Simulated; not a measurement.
# N4C2Tl2, BLYP with spin-orbit coupling: a self-consistent calculation at fixed positions

Program: an electronic-structure code (development build), plane waves with its own PAW datasets. The cell is a known structure type with other elements put in, at an estimated volume. It was generated, and needn't be a real material.

## Input

Lengths are in Å, energies in eV and positions fractional. Keys for the starting density, mixing and convergence are left out.

```yaml
crystal:
  lattice:
    - [3.41702, 0.0, 0.0]
    - [1.70851, -3.527866, 0.0]
    - [0.0, 0.0, -10.735501]
  atoms:
    - { symbol: "N", position: [0.3826, 0.2348, 0.6185] }
    - { symbol: "N", position: [0.6174, 0.7652, 0.1185] }
    - { symbol: "N", position: [0.6174, 0.7652, 0.3815] }
    - { symbol: "N", position: [0.3826, 0.2348, 0.8815] }
    - { symbol: C, position: [0.3889, 0.2222, 0.75] }
    - { symbol: C, position: [0.6111, 0.7778, 0.25] }
    - { symbol: Tl, position: [0.0, 0.0, 0.0] }
    - { symbol: Tl, position: [0.0, 0.0, 0.5] }
kpoints:
  mp_grid: { grid: [6, 5, 2], shift: [0.5, 0.0, 0.0] }
magnetization:
  noncollinear: true
  spin_orbit: true
scf:
  occupations: { method: fermi_dirac }
hamiltonian:
  pseudopotentials: { kind: paw_fr }
  xc: blyp
basis:
  ecutwfc: 420
```

## Result

- Free energy: -25054.1415 eV per cell, -3131.7677 eV per atom (its zero depends on the PAW datasets)
- Energy extrapolated to zero smearing: -25054.1047 eV per cell
- Valence electrons: 54
- k-points at the start of the run: 30
- Spin: spinor wavefunctions, with every site's spin moment under 0.01 μB

Electrons near each atom are the smooth valence density's integral over a sphere (radii in Å: N 1.02, C 1.06, Tl 1.40). The spheres may overlap, only waves up to 11 Å⁻¹ are summed, and the values aren't ionic charges.

| Atom | Electrons |
|---|---|
| N 1 | 4.94 |
| N 2 | 4.94 |
| N 3 | 4.94 |
| N 4 | 4.94 |
| C 5 | 4.16 |
| C 6 | 4.16 |
| Tl 7 | 11.34 |
| Tl 8 | 11.34 |

Long-wave Fourier components of the smooth valence density, as its integral over the cell times exp(-iG·r), in electrons:

| h k l | d, Å | Re | Im |
|---|---|---|---|
| 0 0 2 | 5.368 | 15.6 | 0.00 |
| 0 1 0 | 3.528 | 18.3 | 0.00 |
| 0 1 1 | 3.352 | 14.6 | 0.00 |
| 0 1 -1 | 3.352 | -14.6 | 0.00 |
| 1 0 0 | 3.075 | 0.63 | 0.00 |
| 1 1 0 | 3.075 | 0.63 | 0.00 |
| 1 0 1 | 2.956 | 8.75 | 0.00 |
| 1 0 -1 | 2.956 | -8.75 | 0.00 |
| 1 1 1 | 2.956 | -8.75 | 0.00 |
| 1 1 -1 | 2.956 | 8.75 | 0.00 |
| 0 1 2 | 2.948 | 13.0 | 0.00 |
| 0 1 -2 | 2.948 | 13.0 | 0.00 |
| 0 0 4 | 2.684 | 3.66 | 0.00 |
| 1 0 2 | 2.668 | 14.2 | 0.00 |

This state isn't known to be the ground state.
